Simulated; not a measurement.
# U, PBE: a self-consistent calculation at fixed positions

Program: an electronic-structure code (development build), plane waves with its own PAW datasets. The cell is a known structure type with other elements put in, at an estimated volume. It was generated, and needn't be a real material.

## Input

Lengths are in Å, energies in eV and positions fractional. Keys for the starting density, mixing and convergence are left out.

```yaml
crystal:
  lattice:
    - [-1.894666, 1.894666, 1.894666]
    - [1.894666, -1.894666, 1.894666]
    - [1.894666, 1.894666, -1.894666]
  atoms:
    - { symbol: U, position: [0.0, 0.0, 0.0] }
kpoints:
  mp_grid: { grid: [7, 7, 7], shift: [0.0, 0.0, 0.0] }
magnetization:
  spin_polarized: false
scf:
  occupations: { method: fermi_dirac }
  lower_state_search: "off"
hamiltonian:
  pseudopotentials: { kind: paw }
  xc: pbe
basis:
  ecutwfc: 420
```

## Result

- Free energy: -14089.8071 eV per cell, -14089.8071 eV per atom (its zero depends on the PAW datasets)
- Energy extrapolated to zero smearing: -14089.7121 eV per cell
- Valence electrons: 14
- k-points at the start of the run: 20
- Spin: not polarised

Electrons near each atom are the smooth valence density's integral over a sphere (radii in Å: U 1.40). The spheres may overlap, only waves up to 11 Å⁻¹ are summed, and the values aren't ionic charges.

| Atom | Electrons |
|---|---|
| U 1 | 11.00 |

Long-wave Fourier components of the smooth valence density, as the integral over the cell of the density times exp(-iG·r), in electrons:

| h k l | d, Å | Re | Im |
|---|---|---|---|
| 0 0 1 | 2.679 | 4.34 | 0.00 |
| 0 1 0 | 2.679 | 4.34 | 0.00 |
| 0 1 -1 | 2.679 | 4.34 | 0.00 |
| 1 0 0 | 2.679 | 4.34 | 0.00 |
| 1 0 -1 | 2.679 | 4.34 | 0.00 |
| 1 -1 0 | 2.679 | 4.34 | 0.00 |
| 1 -1 -1 | 1.895 | 1.61 | 0.00 |
| 1 1 -1 | 1.895 | 1.61 | 0.00 |
| 1 -1 1 | 1.895 | 1.61 | 0.00 |
| 2 -1 0 | 1.547 | 0.43 | 0.00 |
| 2 -1 -1 | 1.547 | 0.43 | 0.00 |
| 0 1 1 | 1.547 | 0.43 | 0.00 |
| 0 1 -2 | 1.547 | 0.43 | 0.00 |
| 0 2 -1 | 1.547 | 0.43 | 0.00 |

This state isn't known to be the ground state.
